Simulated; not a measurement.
# N2CTm2, BLYP: a self-consistent calculation at fixed positions

Program: an electronic-structure code (development build), plane waves with its own PAW datasets. The cell is a known structure type with other elements put in, at an estimated volume. It was generated, and needn't be a real material.

## Input

Lengths are in Å, energies in eV and positions fractional. Keys for the starting density, mixing and convergence are left out.

```yaml
crystal:
  lattice:
    - [0.0, 4.325131, 0.0]
    - [4.325131, 0.0, 0.0]
    - [2.162566, 2.162566, -5.084111]
  atoms:
    - { symbol: "N", position: [0.1419, 0.1419, 0.7162] }
    - { symbol: "N", position: [0.8581, 0.8581, 0.2838] }
    - { symbol: C, position: [0.0, 0.0, 0.0] }
    - { symbol: Tm, position: [0.75, 0.25, 0.5] }
    - { symbol: Tm, position: [0.25, 0.75, 0.5] }
kpoints:
  mp_grid: { grid: [5, 5, 4], shift: [0.5, 0.5, 0.0] }
magnetization:
  spin_polarized: false
scf:
  occupations: { method: fermi_dirac }
  lower_state_search: "off"
hamiltonian:
  pseudopotentials: { kind: paw }
  xc: blyp
basis:
  ecutwfc: 420
```

## Result

- Free energy: -26891.4376 eV per cell, -5378.2875 eV per atom (its zero depends on the PAW datasets)
- Energy extrapolated to zero smearing: -26891.1744 eV per cell
- Valence electrons: 60
- k-points at the start of the run: 33
- Spin: not polarised

Electrons near each atom are the smooth valence density's integral over a sphere (radii in Å: N 1.02, C 1.06, Tm 1.40). The spheres may overlap, only waves up to 11 Å⁻¹ are summed, and the values aren't ionic charges.

| Atom | Electrons |
|---|---|
| N 1 | 5.03 |
| N 2 | 5.03 |
| C 3 | 4.07 |
| Tm 4 | 21.13 |
| Tm 5 | 21.13 |

Long-wave Fourier components of the smooth valence density, as its integral over the cell times exp(-iG·r), in electrons:

| h k l | d, Å | Re | Im |
|---|---|---|---|
| 0 0 1 | 5.084 | -38.0 | 0.00 |
| 0 1 1 | 3.980 | 7.89 | 0.00 |
| 1 0 1 | 3.980 | 7.89 | 0.00 |
| 0 1 0 | 3.980 | 7.89 | 0.00 |
| 1 0 0 | 3.980 | 7.89 | 0.00 |
| 1 1 1 | 3.058 | -22.8 | 0.00 |
| 1 -1 0 | 3.058 | -22.8 | 0.00 |
| 0 1 2 | 2.668 | -3.77 | 0.00 |
| 0 1 -1 | 2.668 | -3.77 | 0.00 |
| 1 0 2 | 2.668 | -3.77 | 0.00 |
| 1 0 -1 | 2.668 | -3.77 | 0.00 |
| 1 1 2 | 2.621 | 29.7 | 0.00 |
| 1 1 0 | 2.621 | 29.7 | 0.00 |
| 1 -1 1 | 2.621 | 29.7 | 0.00 |

This state isn't known to be the ground state.
